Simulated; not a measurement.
# Te4, r2SCAN: a self-consistent calculation at fixed positions

Program: an electronic-structure code (development build), plane waves with its own PAW datasets. The cell is a known structure type with other elements put in, then strained and with its atoms displaced. It was generated, and needn't be a real material.

## Input

Lengths are in Å, energies in eV and positions fractional. Keys for the starting density, mixing and convergence are left out.

```yaml
crystal:
  lattice:
    - [3.337351, 2.268802, -2.9e-05]
    - [3.338083, -2.269879, -0.001428]
    - [0.001929, -0.002721, -8.831448]
  atoms:
    - { symbol: Te, position: [0.12589, 0.870147, 0.88645] }
    - { symbol: Te, position: [0.319904, 0.663364, 0.385579] }
    - { symbol: Te, position: [0.851961, 0.144424, 0.125035] }
    - { symbol: Te, position: [0.607703, 0.365734, 0.604196] }
kpoints:
  mp_grid: { grid: [5, 5, 2], shift: [0.0, 0.0, 0.0] }
magnetization:
  spin_polarized: false
scf:
  occupations: { method: fermi_dirac, width: 0.0204 }
  lower_state_search: "off"
hamiltonian:
  pseudopotentials: { kind: paw }
  xc: r2scan
basis:
  ecutwfc: 500
```

## Result

- Free energy: -27976.4006 eV per cell, -6994.1002 eV per atom (its zero depends on the PAW datasets)
- Energy extrapolated to zero smearing: -27976.3985 eV per cell
- Valence electrons: 64
- k-points at the start of the run: 26
- Spin: not polarised

Electrons near each atom are the smooth valence density's integral over a sphere (radii in Å: Te 1.40). The spheres may overlap, only waves up to 11 Å⁻¹ are summed, and the values aren't ionic charges.

| Atom | Electrons |
|---|---|
| Te 1 | 14.12 |
| Te 2 | 14.24 |
| Te 3 | 14.13 |
| Te 4 | 14.23 |

Long-wave Fourier components of the smooth valence density, as its integral over the cell times exp(-iG·r), in electrons:

| h k l | d, Å | Re | Im |
|---|---|---|---|
| 0 0 1 | 8.831 | -1.21 | -1.51 |
| 0 0 2 | 4.416 | 6.48 | 0.18 |
| 0 1 0 | 3.754 | 1.29 | 0.54 |
| 1 0 0 | 3.753 | 1.04 | -2.08 |
| 0 1 1 | 3.456 | 19.4 | -1.12 |
| 1 0 -1 | 3.454 | 19.2 | 3.86 |
| 0 1 -1 | 3.454 | 19.7 | -0.07 |
| 1 0 1 | 3.454 | 20.4 | 0.59 |
| 1 1 0 | 3.338 | 40.5 | 3.24 |
| 1 1 1 | 3.123 | -0.99 | -2.74 |
| 1 1 -1 | 3.122 | -0.37 | -0.66 |
| 0 0 3 | 2.944 | -2.87 | 2.09 |
| 0 1 2 | 2.861 | -28.8 | 1.94 |
| 1 0 -2 | 2.860 | -28.3 | -4.39 |

This state isn't known to be the ground state.
